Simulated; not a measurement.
# F3Mo, LDA with spin-orbit coupling: a self-consistent calculation at fixed positions

Program: an electronic-structure code (development build), plane waves with its own PAW datasets. The cell is strained, with displaced atoms. It was generated, and needn't be a real material.

## Input

Lengths are in Å, energies in eV and positions fractional. Keys for the starting density, mixing and convergence are left out.

```yaml
crystal:
  lattice:
    - [3.91277, 0.083653, -0.099124]
    - [0.083653, 4.001966, 0.121011]
    - [-0.099124, 0.121011, 3.918099]
  atoms:
    - { symbol: F, position: [0.496047, 0.024905, 0.977781] }
    - { symbol: F, position: [0.013286, 0.509932, 0.987461] }
    - { symbol: F, position: [0.016255, 0.032281, 0.496732] }
    - { symbol: Mo, position: [0.994401, 0.967567, 0.016173], spin: 2, spin_axis: [0.99945, 0.02137, -0.02532] }
kpoints:
  mp_grid: { grid: [5, 5, 5], shift: [0.0, 0.5, 0.0] }
magnetization:
  noncollinear: true
  spin_orbit: true
scf:
  occupations: { method: fermi_dirac }
hamiltonian:
  pseudopotentials: { kind: paw_fr }
  xc: lda
basis:
  ecutwfc: 420
```

## Result

- Free energy: -7224.4975 eV per cell, -1806.1244 eV per atom (its zero depends on the PAW datasets)
- Energy extrapolated to zero smearing: -7224.4627 eV per cell
- Valence electrons: 35
- k-points at the start of the run: 125
- Spin: spinor wavefunctions
- Total spin moment of the cell: about (0.5, -1.5, 1.9) μB

Electrons near each atom are the smooth valence density's integral over a sphere (radii in Å: F 0.96, Mo 1.40). The spheres may overlap, only waves up to 11 Å⁻¹ are summed, and the values aren't ionic charges. The spin moments are the program's own, under a smooth weight round each atom that overlaps its neighbours', so an atom can show some of a neighbour's spin and they needn't add up to the total.

| Atom | Electrons | Spin moment (x, y, z), μB |
|---|---|---|
| F 1 | 6.77 | 0.06, -0.21, 0.25 |
| F 2 | 6.79 | 0.07, -0.22, 0.27 |
| F 3 | 6.77 | 0.06, -0.21, 0.25 |
| Mo 4 | 13.34 | 0.31, -1.03, 1.23 |

Long-wave Fourier components of the smooth valence density, as the integral over the cell of the density times exp(-iG·r), in electrons:

| h k l | d, Å | Re | Im |
|---|---|---|---|
| 0 1 0 | 3.993 | 15.3 | 0.13 |
| 0 0 1 | 3.909 | 15.4 | 0.24 |
| 1 0 0 | 3.906 | 15.4 | -0.95 |
| 0 1 1 | 2.885 | 2.10 | 1.56 |
| 1 1 0 | 2.857 | 1.64 | 1.64 |
| 1 0 -1 | 2.838 | 1.90 | 1.41 |
| 1 -1 0 | 2.732 | 1.75 | -1.49 |
| 0 1 -1 | 2.710 | 1.37 | 2.48 |
| 1 0 1 | 2.693 | 1.78 | -0.91 |
| 1 -1 -1 | 2.328 | -7.98 | -0.49 |
| 1 1 1 | 2.313 | -7.86 | 2.34 |
| 1 1 -1 | 2.299 | -7.81 | 5.58 |
| 1 -1 1 | 2.160 | -7.70 | -3.50 |
| 0 2 0 | 1.997 | 15.4 | -1.52 |

This state isn't known to be the ground state.
